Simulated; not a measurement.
# Eu2Rh2In8, PBE: a self-consistent calculation at fixed positions

Program: an electronic-structure code (development build), plane waves with its own PAW datasets. The cell is a known structure type with other elements put in, then strained and with its atoms displaced. It was generated, and needn't be a real material.

## Input

Lengths are in Å, energies in eV and positions fractional. Keys for the starting density, mixing and convergence are left out.

```yaml
crystal:
  lattice:
    - [4.661263, -0.028348, -0.081455]
    - [2.383062, -8.744698, 0.081345]
    - [0.133393, 0.108086, -7.489171]
  atoms:
    - { symbol: Eu, position: [0.355156, 0.24511, 0.719209] }
    - { symbol: Eu, position: [0.620519, 0.743297, 0.240081] }
    - { symbol: Rh, position: [0.710704, 0.551903, 0.735556] }
    - { symbol: Rh, position: [0.256901, 0.458542, 0.238599] }
    - { symbol: In, position: [0.160001, 0.650747, 0.937957] }
    - { symbol: In, position: [0.810195, 0.362917, 0.465889] }
    - { symbol: In, position: [0.813455, 0.364503, 0.028068] }
    - { symbol: In, position: [0.177648, 0.616195, 0.554585] }
    - { symbol: In, position: [0.564937, 0.858534, 0.734535] }
    - { symbol: In, position: [0.433866, 0.122592, 0.271344] }
    - { symbol: In, position: [0.003881, 0.990765, 0.006702] }
    - { symbol: In, position: [0.988116, 0.006407, 0.492129] }
kpoints:
  mp_grid: { grid: [4, 2, 3], shift: [0.5, 0.0, 0.0] }
magnetization:
  spin_polarized: false
scf:
  occupations: { method: fermi_dirac }
  lower_state_search: "off"
hamiltonian:
  pseudopotentials: { kind: paw }
  xc: pbe
basis:
  ecutwfc: 420
```

## Result

- Free energy: -75112.7741 eV per cell, -6259.3978 eV per atom (its zero depends on the PAW datasets)
- Energy extrapolated to zero smearing: -75111.8262 eV per cell
- Valence electrons: 172
- k-points at the start of the run: 12
- Spin: not polarised

Electrons near each atom are the smooth valence density's integral over a sphere (radii in Å: Eu 1.40, Rh 1.40, In 1.40). The spheres may overlap, only waves up to 11 Å⁻¹ are summed, and the values aren't ionic charges.

| Atom | Electrons |
|---|---|
| Eu 1 | 14.70 |
| Eu 2 | 14.67 |
| Rh 3 | 16.29 |
| Rh 4 | 16.09 |
| In 5 | 11.51 |
| In 6 | 11.53 |
| In 7 | 11.42 |
| In 8 | 11.54 |
| In 9 | 11.44 |
| In 10 | 11.42 |
| In 11 | 11.37 |
| In 12 | 11.41 |

Long-wave Fourier components of the smooth valence density, as its integral over the cell times exp(-iG·r), in electrons:

| h k l | d, Å | Re | Im |
|---|---|---|---|
| 0 1 0 | 8.727 | -22.5 | 1.78 |
| 0 0 1 | 7.483 | -5.08 | 2.54 |
| 0 1 -1 | 5.763 | 5.82 | 8.49 |
| 0 1 1 | 5.602 | -5.73 | 2.51 |
| 1 1 0 | 4.516 | -5.51 | -1.80 |
| 1 0 0 | 4.487 | -2.07 | -0.21 |
| 0 2 0 | 4.364 | 10.7 | -2.81 |
| 1 0 1 | 3.921 | -2.48 | -0.12 |
| 1 1 1 | 3.913 | 11.7 | -0.21 |
| 1 1 -1 | 3.821 | -4.11 | -0.70 |
| 0 2 -1 | 3.818 | -7.64 | 7.92 |
| 1 0 -1 | 3.779 | 10.4 | 0.22 |
| 0 0 2 | 3.742 | -16.5 | -7.83 |
| 0 2 1 | 3.723 | 3.69 | 0.03 |

This state isn't known to be the ground state.
